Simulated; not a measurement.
# Zn2Pt2, PBE: a self-consistent calculation at fixed positions

Program: an electronic-structure code (development build), plane waves with its own PAW datasets. The cell is a known structure type with other elements put in, at an estimated volume. It was generated, and needn't be a real material.

## Input

Lengths are in Å, energies in eV and positions fractional. Keys for the starting density, mixing and convergence are left out.

```yaml
crystal:
  lattice:
    - [1.759026, 3.04672, 0.0]
    - [-1.759026, 3.04672, 0.0]
    - [0.0, 0.0, 5.681325]
  atoms:
    - { symbol: Zn, position: [0.3333, 0.3334, 0.0] }
    - { symbol: Zn, position: [0.6666, 0.6667, 0.5] }
    - { symbol: Pt, position: [0.3333, 0.3334, 0.375] }
    - { symbol: Pt, position: [0.6666, 0.6667, 0.875] }
kpoints:
  mp_grid: { grid: [6, 6, 3], shift: [0.0, 0.0, 0.0] }
magnetization:
  spin_polarized: false
scf:
  occupations: { method: fermi_dirac }
  lower_state_search: "off"
hamiltonian:
  pseudopotentials: { kind: paw }
  xc: pbe
basis:
  ecutwfc: 420
```

## Result

- Free energy: -31677.6781 eV per cell, -7919.4195 eV per atom (its zero depends on the PAW datasets)
- Energy extrapolated to zero smearing: -31677.6635 eV per cell
- Valence electrons: 60
- k-points at the start of the run: 26
- Spin: not polarised

Electrons near each atom are the smooth valence density's integral over a sphere (radii in Å: Zn 1.40, Pt 1.40). The spheres may overlap, only waves up to 11 Å⁻¹ are summed, and the values aren't ionic charges.

| Atom | Electrons |
|---|---|
| Zn 1 | 13.18 |
| Zn 2 | 13.18 |
| Pt 3 | 17.67 |
| Pt 4 | 17.67 |

Long-wave Fourier components of the smooth valence density, as its integral over the cell times exp(-iG·r), in electrons:

| h k l | d, Å | Re | Im |
|---|---|---|---|
| 0 1 0 | 3.047 | -19.5 | 0.01 |
| 1 0 0 | 3.047 | -19.5 | -0.01 |
| 1 1 0 | 3.047 | -19.5 | 0.00 |
| 0 0 2 | 2.841 | 16.3 | 20.6 |
| 0 1 1 | 2.685 | -11.9 | -1.74 |
| 0 1 -1 | 2.685 | 11.9 | -1.75 |
| 1 0 1 | 2.685 | -11.9 | -1.75 |
| 1 0 -1 | 2.685 | 11.9 | -1.74 |
| 1 1 1 | 2.685 | 11.9 | 1.75 |
| 1 1 -1 | 2.685 | -11.9 | 1.75 |
| 0 1 2 | 2.078 | -6.55 | -6.88 |
| 0 1 -2 | 2.078 | -6.54 | 6.88 |
| 1 0 2 | 2.078 | -6.54 | -6.88 |
| 1 0 -2 | 2.078 | -6.55 | 6.88 |

This state isn't known to be the ground state.
